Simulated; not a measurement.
# CdAu2, ωPBEh: a self-consistent calculation at fixed positions

Program: an electronic-structure code (development build), plane waves with its own PAW datasets. The cell is a known structure type with other elements put in, then strained and with its atoms displaced. It was generated, and needn't be a real material.

## Input

Lengths are in Å, energies in eV and positions fractional. Keys for the starting density, mixing and convergence are left out.

```yaml
crystal:
  lattice:
    - [3.47257, -0.006176, -0.180647]
    - [-1.741633, 3.165548, 0.027435]
    - [-0.300206, -0.120679, 5.904972]
  atoms:
    - { symbol: Cd, position: [0.018343, 0.022419, 0.989712] }
    - { symbol: Au, position: [0.293233, 0.658393, 0.241848] }
    - { symbol: Au, position: [0.694277, 0.353608, 0.753794] }
kpoints:
  mp_grid: { grid: [4, 4, 2], shift: [0, 0, 0] }
magnetization:
  spin_polarized: false
scf:
  occupations: { method: fermi_dirac }
hamiltonian:
  pseudopotentials: { kind: paw }
  xc: wpbeh
basis:
  ecutwfc: 420
```

## Result

The hybrid ran on the mesh above. Its free energy and density were then corrected to a 6×6×3 mesh, by adding the change that a PBE run showed between the two meshes.

- Free energy: -34534.2935 eV per cell, -11511.4312 eV per atom (its zero depends on the PAW datasets)
- Valence electrons: 58
- k-points at the start of the run: 20
- Spin: not polarised

Electrons near each atom are the smooth valence density's integral over a sphere (radii in Å: Cd 1.40, Au 1.40). The spheres may overlap, only waves up to 11 Å⁻¹ are summed, and the values aren't ionic charges.

| Atom | Electrons |
|---|---|
| Cd 1 | 19.42 |
| Au 2 | 17.93 |
| Au 3 | 17.98 |

Long-wave Fourier components of the smooth valence density, as its integral over the cell times exp(-iG·r), in electrons:

| h k l | d, Å | Re | Im |
|---|---|---|---|
| 0 0 1 | 5.878 | 19.0 | 1.16 |
| 0 1 0 | 3.160 | -0.33 | -1.42 |
| 1 -1 0 | 3.043 | -0.75 | -0.76 |
| 1 0 0 | 3.026 | 6.26 | -1.84 |
| 0 0 2 | 2.939 | -9.85 | 1.08 |
| 0 1 -1 | 2.832 | -6.10 | -1.68 |
| 1 0 -1 | 2.819 | 33.4 | -1.77 |
| 1 -1 -1 | 2.784 | -5.22 | -1.64 |
| 0 1 1 | 2.738 | 29.6 | -1.36 |
| 1 -1 1 | 2.627 | 27.9 | 2.53 |
| 1 0 1 | 2.578 | -7.47 | -1.64 |
| 1 0 -2 | 2.234 | 16.6 | -2.47 |
| 0 1 -2 | 2.197 | 18.2 | -3.30 |
| 1 -1 -2 | 2.193 | 19.0 | -0.63 |

This state isn't known to be the ground state.
